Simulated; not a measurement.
# NiSrBr3, r2SCAN: a self-consistent calculation at fixed positions

Program: an electronic-structure code (development build), plane waves with its own PAW datasets. The cell is a known structure type with other elements put in, then strained and with its atoms displaced. It was generated, and needn't be a real material.

## Input

Lengths are in Å, energies in eV and positions fractional. Keys for the starting density, mixing and convergence are left out.

```yaml
crystal:
  lattice:
    - [4.654347, -0.038744, 0.003891]
    - [-0.038744, 4.631163, 0.002801]
    - [0.003891, 0.002801, 4.615282]
  atoms:
    - { symbol: Ni, position: [0.01683, 0.9909, 0.98685] }
    - { symbol: Sr, position: [0.497765, 0.467526, 0.498453] }
    - { symbol: Br, position: [0.479192, 0.972244, 0.967629] }
    - { symbol: Br, position: [0.021932, 0.487431, 0.025161] }
    - { symbol: Br, position: [0.990662, 0.010127, 0.500509] }
kpoints:
  mp_grid: { grid: [4, 4, 4], shift: [0.0, 0.0, 0.5] }
magnetization:
  spin_polarized: false
scf:
  occupations: { method: fermi_dirac }
  lower_state_search: "off"
hamiltonian:
  pseudopotentials: { kind: paw }
  xc: r2scan
basis:
  ecutwfc: 500
```

## Result

- Free energy: -17783.5457 eV per cell, -3556.7091 eV per atom (its zero depends on the PAW datasets)
- Energy extrapolated to zero smearing: -17783.5181 eV per cell
- Valence electrons: 49
- k-points at the start of the run: 32
- Spin: not polarised

Electrons near each atom are the smooth valence density's integral over a sphere (radii in Å: Ni 1.38, Sr 1.40, Br 1.40). The spheres may overlap, only waves up to 11 Å⁻¹ are summed, and the values aren't ionic charges.

| Atom | Electrons |
|---|---|
| Ni 1 | 18.40 |
| Sr 2 | 7.95 |
| Br 3 | 6.49 |
| Br 4 | 6.41 |
| Br 5 | 6.43 |

Long-wave Fourier components of the smooth valence density, as its integral over the cell times exp(-iG·r), in electrons:

| h k l | d, Å | Re | Im |
|---|---|---|---|
| 1 0 0 | 4.654 | 13.9 | -2.79 |
| 0 1 0 | 4.631 | 14.1 | -0.33 |
| 0 0 1 | 4.615 | 13.8 | 1.48 |
| 1 -1 0 | 3.310 | 15.7 | -1.97 |
| 1 0 1 | 3.280 | 15.9 | -2.50 |
| 1 0 -1 | 3.274 | 15.7 | -2.53 |
| 0 1 1 | 3.271 | 15.4 | 4.81 |
| 0 1 -1 | 3.267 | 15.9 | -0.07 |
| 1 1 0 | 3.256 | 15.9 | -0.41 |
| 1 -1 1 | 2.690 | 2.26 | -0.12 |
| 1 -1 -1 | 2.689 | 1.81 | -1.96 |
| 1 1 1 | 2.663 | 2.62 | -1.05 |
| 1 1 -1 | 2.658 | 2.21 | -2.96 |
| 2 0 0 | 2.327 | 19.2 | -2.28 |

This state isn't known to be the ground state.
